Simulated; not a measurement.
# Mo4Cl4, PBE: a self-consistent calculation at fixed positions

Program: an electronic-structure code (development build), plane waves with its own PAW datasets. The cell is a crystal's, with a point defect. It was generated, and needn't be a real material.

## Input

Lengths are in Å, energies in eV and positions fractional. Keys for the starting density, mixing and convergence are left out.

```yaml
crystal:
  lattice:
    - [-2.986287, -0.011408, 2.969467]
    - [2.893885, -5.718573, 2.899882]
    - [2.799718, 5.60159, 2.760082]
  atoms:
    - { symbol: Mo, position: [0.986872, 0.012161, 0.98279] }
    - { symbol: Cl, position: [0.019843, 0.515881, 0.520998] }
    - { symbol: Mo, position: [0.488373, 0.99934, 0.500281] }
    - { symbol: Mo, position: [0.499882, 0.495976, 0.989785] }
    - { symbol: Cl, position: [0.003647, 0.245152, 0.750628] }
    - { symbol: Cl, position: [0.987427, 0.757102, 0.234731] }
    - { symbol: Cl, position: [0.532325, 0.245498, 0.264769] }
    - { symbol: Mo, position: [0.507507, 0.742253, 0.746172] }
kpoints:
  mp_grid: { grid: [4, 3, 3], shift: [0.5, 0.0, 0.5] }
magnetization:
  spin_polarized: false
scf:
  occupations: { method: fermi_dirac }
  lower_state_search: "off"
hamiltonian:
  pseudopotentials: { kind: paw }
  xc: pbe
basis:
  ecutwfc: 420
```

## Result

- Free energy: -24132.6511 eV per cell, -3016.5814 eV per atom (its zero depends on the PAW datasets)
- Energy extrapolated to zero smearing: -24132.3569 eV per cell
- Valence electrons: 84
- k-points at the start of the run: 18
- Spin: not polarised

Electrons near each atom are the smooth valence density's integral over a sphere (radii in Å: Mo 1.40, Cl 1.28). The spheres may overlap, only waves up to 11 Å⁻¹ are summed, and the values aren't ionic charges.

| Atom | Electrons |
|---|---|
| Mo 1 | 12.14 |
| Cl 2 | 6.17 |
| Mo 3 | 12.13 |
| Mo 4 | 12.16 |
| Cl 5 | 6.16 |
| Cl 6 | 6.12 |
| Cl 7 | 6.15 |
| Mo 8 | 12.24 |

Long-wave Fourier components of the smooth valence density, as its integral over the cell times exp(-iG·r), in electrons:

| h k l | d, Å | Re | Im |
|---|---|---|---|
| 0 1 0 | 6.638 | 6.08 | 5.65 |
| 0 0 1 | 6.458 | 5.72 | 9.13 |
| 0 1 -1 | 5.658 | 0.19 | 0.03 |
| 1 0 0 | 4.211 | -10.3 | 1.22 |
| 0 1 1 | 4.013 | -10.2 | -1.42 |
| 1 -1 0 | 3.559 | 5.01 | 5.42 |
| 1 1 0 | 3.554 | 5.24 | -4.10 |
| 1 0 -1 | 3.541 | 4.57 | 5.69 |
| 1 0 1 | 3.515 | 6.23 | -1.96 |
| 0 2 -1 | 3.453 | 3.33 | 2.20 |
| 1 1 -1 | 3.388 | 9.13 | -0.23 |
| 0 1 -2 | 3.376 | 2.40 | -6.51 |
| 1 -1 1 | 3.369 | 9.13 | 3.85 |
| 0 2 0 | 3.319 | 8.94 | -2.27 |

This state isn't known to be the ground state.
